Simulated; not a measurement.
# Ti2P2, r2SCAN: a self-consistent calculation at fixed positions

Program: an electronic-structure code (development build), plane waves with its own PAW datasets. The cell is a known structure type with other elements put in, at an estimated volume. It was generated, and needn't be a real material.

## Input

Lengths are in Å, energies in eV and positions fractional. Keys for the starting density, mixing and convergence are left out.

```yaml
crystal:
  lattice:
    - [2.81053216, 2.81053216, 0.0]
    - [-2.81053216, 2.81053216, 0.0]
    - [0.0, 0.0, 5.62106432]
  atoms:
    - { symbol: Ti, position: [0.0, 0.0, 0.0], spin: 1.0 }
    - { symbol: Ti, position: [0.5, 0.5, 0.5], spin: -1.0 }
    - { symbol: P, position: [0.5, 0.0, 0.25] }
    - { symbol: P, position: [0.0, 0.5, 0.75] }
kpoints:
  mp_grid: { grid: [5, 5, 3], shift: [0.5, 0.5, 0.5] }
magnetization:
  spin_polarized: true
scf:
  occupations: { method: fermi_dirac }
hamiltonian:
  pseudopotentials: { kind: paw }
  xc: r2scan
basis:
  ecutwfc: 500
```

## Result

- Free energy: -6529.6809 eV per cell, -1632.4202 eV per atom (its zero depends on the PAW datasets)
- Energy extrapolated to zero smearing: -6529.6333 eV per cell
- Valence electrons: 34
- k-points at the start of the run: 12
- Spin: collinear, with every site's spin moment under 0.01 μB

Electrons near each atom are the smooth valence density's integral over a sphere (radii in Å: Ti 1.40, P 1.39). The spheres may overlap, only waves up to 11 Å⁻¹ are summed, and the values aren't ionic charges.

| Atom | Electrons |
|---|---|
| Ti 1 | 10.84 |
| Ti 2 | 10.84 |
| P 3 | 4.77 |
| P 4 | 4.77 |

Long-wave Fourier components of the smooth valence density, as its integral over the cell times exp(-iG·r), in electrons:

| h k l | d, Å | Re | Im |
|---|---|---|---|
| 0 1 1 | 3.245 | 15.2 | -4.30 |
| 0 1 -1 | 3.245 | 15.2 | 4.30 |
| 1 0 1 | 3.245 | 15.2 | 4.30 |
| 1 0 -1 | 3.245 | 15.2 | -4.30 |
| 0 0 2 | 2.811 | 10.5 | 0.00 |
| 1 1 0 | 2.811 | 10.5 | 0.00 |
| 1 -1 0 | 2.811 | 10.5 | 0.00 |
| 2 0 0 | 1.987 | 10.2 | 0.00 |
| 0 2 0 | 1.987 | 10.2 | 0.00 |
| 1 1 2 | 1.987 | 10.2 | 0.00 |
| 1 1 -2 | 1.987 | 10.2 | 0.00 |
| 1 -1 2 | 1.987 | 10.2 | 0.00 |
| 1 -1 -2 | 1.987 | 10.2 | 0.00 |
| 1 -2 1 | 1.695 | 7.51 | -0.26 |

This state isn't known to be the ground state.
